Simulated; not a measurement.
# I2K2H2, a composed functional: a self-consistent calculation at fixed positions

Program: an electronic-structure code (development build), plane waves with its own PAW datasets. The cell is a known structure type with other elements put in, then strained and with its atoms displaced. It was generated, and needn't be a real material.

## Input

Lengths are in Å, energies in eV and positions fractional. Keys for the starting density, mixing and convergence are left out.

```yaml
crystal:
  lattice:
    - [4.717281, -0.013497, -0.001816]
    - [-0.013497, 4.708701, 0.004012]
    - [-0.002986, 0.006595, 7.734291]
  atoms:
    - { symbol: I, position: [0.250057, 0.254488, 0.665983] }
    - { symbol: I, position: [0.778831, 0.780233, 0.348064] }
    - { symbol: K, position: [0.261243, 0.292512, 0.212805] }
    - { symbol: K, position: [0.760592, 0.742363, 0.805134] }
    - { symbol: H, position: [0.794715, 0.275109, 0.99488] }
    - { symbol: H, position: [0.215302, 0.763462, 0.006822] }
kpoints:
  mp_grid: { grid: [4, 4, 3], shift: [0.5, 0.5, 0.0] }
magnetization:
  spin_polarized: false
scf:
  occupations: { method: gaussian, width: 0.2405 }
  lower_state_search: "off"
hamiltonian:
  pseudopotentials: { kind: paw }
  xc: { exchange: r2scan, correlation: pbe }
basis:
  ecutwfc: 500
```

## Result

- Free energy: -18173.3297 eV per cell, -3028.8883 eV per atom (its zero depends on the PAW datasets)
- Energy extrapolated to zero smearing: -18173.2288 eV per cell
- Valence electrons: 54
- k-points at the start of the run: 24
- Spin: not polarised

Electrons near each atom are the smooth valence density's integral over a sphere (radii in Å: I 1.40, K 1.40, H 0.66). The spheres may overlap, only waves up to 11 Å⁻¹ are summed, and the values aren't ionic charges.

| Atom | Electrons |
|---|---|
| I 1 | 15.05 |
| I 2 | 15.05 |
| K 3 | 7.84 |
| K 4 | 7.84 |
| H 5 | 0.50 |
| H 6 | 0.50 |

Long-wave Fourier components of the smooth valence density, as its integral over the cell times exp(-iG·r), in electrons:

| h k l | d, Å | Re | Im |
|---|---|---|---|
| 0 0 1 | 7.734 | -10.3 | 0.48 |
| 1 0 0 | 4.717 | 2.86 | -0.23 |
| 1 0 -1 | 4.029 | -9.68 | 0.87 |
| 1 0 1 | 4.026 | 8.01 | -1.18 |
| 0 1 1 | 4.025 | 7.42 | -0.99 |
| 0 1 -1 | 4.019 | -10.9 | 0.84 |
| 0 0 2 | 3.867 | -18.6 | 2.03 |
| 1 -1 0 | 3.342 | 31.4 | 0.72 |
| 1 1 0 | 3.323 | -30.4 | 5.99 |
| 1 -1 -1 | 3.070 | -10.9 | -0.67 |
| 1 -1 1 | 3.066 | -8.18 | 0.11 |
| 1 1 1 | 3.054 | 13.4 | -3.24 |
| 1 1 -1 | 3.052 | 4.72 | -0.89 |
| 1 0 -2 | 2.992 | 23.5 | 0.19 |

This state isn't known to be the ground state.
